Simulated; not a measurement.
# Cu4Sn4Zr4, PBE: a self-consistent calculation at fixed positions

Program: an electronic-structure code (development build), plane waves with its own PAW datasets. The cell is a known structure type with other elements put in, then strained and with its atoms displaced. It was generated, and needn't be a real material.

## Input

Lengths are in Å, energies in eV and positions fractional. Keys for the starting density, mixing and convergence are left out.

```yaml
crystal:
  lattice:
    - [7.376927, 0.125576, -0.035022]
    - [0.075357, 4.352173, -0.000926]
    - [-0.037904, -0.00167, 7.980154]
  atoms:
    - { symbol: Cu, position: [0.000727, 0.235167, 0.679363] }
    - { symbol: Cu, position: [0.496251, 0.757989, 0.208161] }
    - { symbol: Cu, position: [0.50712, 0.243573, 0.827806] }
    - { symbol: Cu, position: [0.009743, 0.755982, 0.315439] }
    - { symbol: Sn, position: [0.279083, 0.238233, 0.378748] }
    - { symbol: Sn, position: [0.219015, 0.737713, 0.879886] }
    - { symbol: Sn, position: [0.792293, 0.220917, 0.134025] }
    - { symbol: Sn, position: [0.724642, 0.738007, 0.623355] }
    - { symbol: Zr, position: [0.166496, 0.211293, 0.077787] }
    - { symbol: Zr, position: [0.349883, 0.748143, 0.594094] }
    - { symbol: Zr, position: [0.638948, 0.266048, 0.435922] }
    - { symbol: Zr, position: [0.862869, 0.770297, 0.935923] }
kpoints:
  mp_grid: { grid: [3, 4, 3], shift: [0.0, 0.5, 0.0] }
magnetization:
  spin_polarized: false
scf:
  occupations: { method: fermi_dirac }
  lower_state_search: "off"
hamiltonian:
  pseudopotentials: { kind: paw }
  xc: pbe
basis:
  ecutwfc: 420
```

## Result

- Free energy: -67327.3796 eV per cell, -5610.6150 eV per atom (its zero depends on the PAW datasets)
- Energy extrapolated to zero smearing: -67327.2407 eV per cell
- Valence electrons: 180
- k-points at the start of the run: 18
- Spin: not polarised

Electrons near each atom are the smooth valence density's integral over a sphere (radii in Å: Cu 1.40, Sn 1.40, Zr 1.40). The spheres may overlap, only waves up to 11 Å⁻¹ are summed, and the values aren't ionic charges.

| Atom | Electrons |
|---|---|
| Cu 1 | 18.17 |
| Cu 2 | 18.20 |
| Cu 3 | 18.18 |
| Cu 4 | 18.20 |
| Sn 5 | 12.63 |
| Sn 6 | 12.74 |
| Sn 7 | 12.61 |
| Sn 8 | 12.62 |
| Zr 9 | 10.25 |
| Zr 10 | 10.22 |
| Zr 11 | 10.22 |
| Zr 12 | 10.20 |

Long-wave Fourier components of the smooth valence density, as its integral over the cell times exp(-iG·r), in electrons:

| h k l | d, Å | Re | Im |
|---|---|---|---|
| 0 0 1 | 7.980 | -1.81 | -1.48 |
| 1 0 0 | 7.373 | 0.64 | -2.53 |
| 1 0 -1 | 5.441 | 0.78 | -1.13 |
| 1 0 1 | 5.390 | -1.82 | -0.85 |
| 0 1 0 | 4.350 | 6.89 | 0.40 |
| 0 0 2 | 3.990 | -26.1 | 2.21 |
| 0 1 -1 | 3.820 | -14.0 | 1.46 |
| 0 1 1 | 3.819 | 21.2 | -3.56 |
| 1 1 0 | 3.804 | 4.54 | 0.83 |
| 1 -1 0 | 3.692 | 1.53 | -1.52 |
| 2 0 0 | 3.687 | 19.8 | -0.49 |
| 1 0 -2 | 3.523 | -16.3 | 6.39 |
| 1 0 2 | 3.495 | 20.1 | -4.98 |
| 1 1 -1 | 3.441 | 6.98 | 5.02 |

This state isn't known to be the ground state.
